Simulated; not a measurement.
# Ni3Al2Pb2, PBE: a self-consistent calculation at fixed positions

Program: an electronic-structure code (development build), plane waves with its own PAW datasets. The cell is a known structure type with other elements put in, then strained and with its atoms displaced. It was generated, and needn't be a real material.

## Input

Lengths are in Å, energies in eV and positions fractional. Keys for the starting density, mixing and convergence are left out.

```yaml
crystal:
  lattice:
    - [2.63361, 4.562329, -9.8e-05]
    - [-2.634371, 4.562768, 0.000412]
    - [-0.000179, -3.041545, 4.466105]
  atoms:
    - { symbol: Ni, position: [0.983944, 0.011763, 0.500892] }
    - { symbol: Ni, position: [0.498121, 0.036859, 0.498667] }
    - { symbol: Ni, position: [0.978552, 0.497052, 0.472104] }
    - { symbol: Al, position: [0.265333, 0.296392, 0.84687] }
    - { symbol: Al, position: [0.762513, 0.675172, 0.145076] }
    - { symbol: Pb, position: [0.473988, 0.509247, 0.502127] }
    - { symbol: Pb, position: [0.004011, 0.007222, 0.006679] }
kpoints:
  mp_grid: { grid: [4, 4, 4], shift: [0.0, 0.0, 0.5] }
magnetization:
  spin_polarized: false
scf:
  occupations: { method: fermi_dirac }
  lower_state_search: "off"
hamiltonian:
  pseudopotentials: { kind: paw }
  xc: pbe
basis:
  ecutwfc: 420
```

## Result

- Free energy: -42404.2958 eV per cell, -6057.7565 eV per atom (its zero depends on the PAW datasets)
- Energy extrapolated to zero smearing: -42404.2211 eV per cell
- Valence electrons: 88
- k-points at the start of the run: 32
- Spin: not polarised

Electrons near each atom are the smooth valence density's integral over a sphere (radii in Å: Ni 1.38, Al 1.40, Pb 1.40). The spheres may overlap, only waves up to 11 Å⁻¹ are summed, and the values aren't ionic charges.

| Atom | Electrons |
|---|---|
| Ni 1 | 18.15 |
| Ni 2 | 18.08 |
| Ni 3 | 18.27 |
| Al 4 | 2.53 |
| Al 5 | 2.86 |
| Pb 6 | 12.35 |
| Pb 7 | 12.23 |

Long-wave Fourier components of the smooth valence density, as its integral over the cell times exp(-iG·r), in electrons:

| h k l | d, Å | Re | Im |
|---|---|---|---|
| 0 0 1 | 4.466 | -45.4 | -3.06 |
| 0 1 0 | 4.319 | 14.2 | -4.99 |
| 1 1 -1 | 4.319 | 14.6 | -5.87 |
| 1 0 0 | 4.318 | 15.5 | 1.61 |
| 1 1 0 | 3.771 | 1.84 | 1.69 |
| 1 0 -1 | 3.771 | 1.57 | 1.05 |
| 0 1 -1 | 3.771 | 1.58 | 1.64 |
| 0 1 1 | 2.700 | 0.88 | 5.43 |
| 1 1 -2 | 2.700 | 1.40 | 7.05 |
| 1 0 1 | 2.700 | 1.52 | -4.42 |
| 1 2 -1 | 2.634 | -0.75 | -5.14 |
| 1 -1 0 | 2.634 | 0.70 | -0.91 |
| 2 1 -1 | 2.634 | 0.72 | 3.85 |
| 1 1 1 | 2.311 | 11.0 | -0.03 |

This state isn't known to be the ground state.
